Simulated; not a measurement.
# Ge4Te4Zr2, r2SCAN: a self-consistent calculation at fixed positions

Program: an electronic-structure code (development build), plane waves with its own PAW datasets. The cell is a stack of two films. It was generated, and needn't be a real material.

## Input

Lengths are in Å, energies in eV and positions fractional. Keys for the starting density, mixing and convergence are left out.

```yaml
crystal:
  lattice:
    - [4.094806, 0.13329, 0.034083]
    - [-0.13329, -4.010843, -0.08585]
    - [0.125436, 0.31595, 14.875109]
  atoms:
    - { symbol: Ge, position: [0.163895, 0.925872, 0.444738] }
    - { symbol: Ge, position: [0.639245, 0.397637, 0.44816] }
    - { symbol: Te, position: [0.614839, 0.905945, 0.269081] }
    - { symbol: Te, position: [0.118401, 0.456085, 0.127768] }
    - { symbol: Zr, position: [0.615168, 0.943996, 0.077667] }
    - { symbol: Zr, position: [0.131616, 0.384222, 0.335734] }
    - { symbol: Te, position: [0.861215, 0.325377, 0.682662] }
    - { symbol: Te, position: [0.413189, 0.795316, 0.882302] }
    - { symbol: Ge, position: [0.299601, 0.84643, 0.64099] }
    - { symbol: Ge, position: [0.848187, 0.289984, 0.868762] }
kpoints:
  mp_grid: { grid: [5, 5, 2], shift: [0.5, 0.0, 0.5] }
magnetization:
  spin_polarized: false
scf:
  occupations: { method: fermi_dirac, width: 0.0279 }
  lower_state_search: "off"
hamiltonian:
  pseudopotentials: { kind: paw }
  xc: r2scan
basis:
  ecutwfc: 500
```

## Result

- Free energy: -53582.0010 eV per cell, -5358.2001 eV per atom (its zero depends on the PAW datasets)
- Energy extrapolated to zero smearing: -53581.9924 eV per cell
- Valence electrons: 144
- k-points at the start of the run: 25
- Spin: not polarised

Electrons near each atom are the smooth valence density's integral over a sphere (radii in Å: Ge 1.40, Te 1.40, Zr 1.40). The spheres may overlap, only waves up to 11 Å⁻¹ are summed, and the values aren't ionic charges.

| Atom | Electrons |
|---|---|
| Ge 1 | 13.03 |
| Ge 2 | 12.96 |
| Te 3 | 14.30 |
| Te 4 | 14.29 |
| Zr 5 | 9.92 |
| Zr 6 | 10.30 |
| Te 7 | 14.09 |
| Te 8 | 14.19 |
| Ge 9 | 12.64 |
| Ge 10 | 12.81 |

Long-wave Fourier components of the smooth valence density, as its integral over the cell times exp(-iG·r), in electrons:

| h k l | d, Å | Re | Im |
|---|---|---|---|
| 0 0 1 | 14.864 | -6.96 | -5.68 |
| 0 0 2 | 7.432 | -5.13 | 9.60 |
| 0 0 3 | 4.955 | -2.23 | -6.67 |
| 1 0 0 | 4.088 | -1.58 | -0.54 |
| 0 1 0 | 4.002 | 2.41 | -1.75 |
| 1 0 1 | 3.956 | -6.86 | 9.83 |
| 1 0 -1 | 3.927 | 0.24 | 3.42 |
| 0 1 -1 | 3.905 | -4.98 | 3.16 |
| 0 1 1 | 3.824 | 1.31 | 2.61 |
| 0 0 4 | 3.716 | -35.9 | 19.4 |
| 1 0 2 | 3.604 | -10.3 | -13.8 |
| 0 1 -2 | 3.587 | -3.04 | 1.34 |
| 1 0 -2 | 3.560 | 2.26 | 0.07 |
| 0 1 2 | 3.463 | 4.65 | 4.11 |

This state isn't known to be the ground state.
